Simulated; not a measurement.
# Al2HgS3, r2SCAN with spin-orbit coupling: a self-consistent calculation at fixed positions

Program: an electronic-structure code (development build), plane waves with its own PAW datasets. The cell is a crystal's, with a point defect. It was generated, and needn't be a real material.

## Input

Lengths are in Å, energies in eV and positions fractional. Keys for the starting density, mixing and convergence are left out.

```yaml
crystal:
  lattice:
    - [0.021161, 5.506973, -0.026611]
    - [5.567203, 0.021161, 0.049392]
    - [2.748012, 2.788942, -5.186273]
  atoms:
    - { symbol: Al, position: [0.497915, 0.496907, 0.008558] }
    - { symbol: Hg, position: [0.010859, 0.987238, 0.004677] }
    - { symbol: Al, position: [0.758158, 0.255962, 0.485886] }
    - { symbol: S, position: [0.578873, 0.12663, 0.263752] }
    - { symbol: S, position: [0.884736, 0.861952, 0.710486] }
    - { symbol: S, position: [0.122892, 0.617692, 0.286973] }
kpoints:
  mp_grid: { grid: [4, 4, 4], shift: [0.0, 0.5, 0.0] }
magnetization:
  noncollinear: true
  spin_orbit: true
scf:
  occupations: { method: fermi_dirac }
hamiltonian:
  pseudopotentials: { kind: paw_fr }
  xc: r2scan
basis:
  ecutwfc: 500
```

## Result

- Free energy: -17602.3766 eV per cell, -2933.7294 eV per atom (its zero depends on the PAW datasets)
- Energy extrapolated to zero smearing: -17602.3726 eV per cell
- Valence electrons: 44
- k-points at the start of the run: 32
- Spin: spinor wavefunctions, with every site's spin moment under 0.01 μB

Electrons near each atom are the smooth valence density's integral over a sphere (radii in Å: Al 1.40, Hg 1.40, S 1.32). The spheres may overlap, only waves up to 11 Å⁻¹ are summed, and the values aren't ionic charges.

| Atom | Electrons |
|---|---|
| Al 1 | 2.03 |
| Hg 2 | 18.57 |
| Al 3 | 1.95 |
| S 4 | 5.39 |
| S 5 | 5.33 |
| S 6 | 5.40 |

Long-wave Fourier components of the smooth valence density, as its integral over the cell times exp(-iG·r), in electrons:

| h k l | d, Å | Re | Im |
|---|---|---|---|
| 0 0 1 | 5.197 | 14.2 | -5.15 |
| 0 1 0 | 4.944 | 17.6 | 2.96 |
| 1 0 1 | 4.886 | 10.0 | 0.83 |
| 0 1 1 | 4.871 | 11.2 | 3.87 |
| 1 0 0 | 4.846 | 17.5 | 2.14 |
| 1 1 1 | 3.930 | 18.6 | -1.27 |
| 1 -1 0 | 3.900 | 11.1 | -3.72 |
| 1 -1 1 | 3.148 | 13.6 | 6.14 |
| 1 1 0 | 3.143 | 12.9 | 8.69 |
| 1 1 2 | 3.126 | 14.5 | -8.63 |
| 1 -1 -1 | 3.091 | 14.2 | -9.53 |
| 0 1 -1 | 2.965 | 13.9 | -0.82 |
| 1 0 2 | 2.945 | 12.1 | -2.76 |
| 1 0 -1 | 2.920 | 13.2 | -3.09 |

This state isn't known to be the ground state.
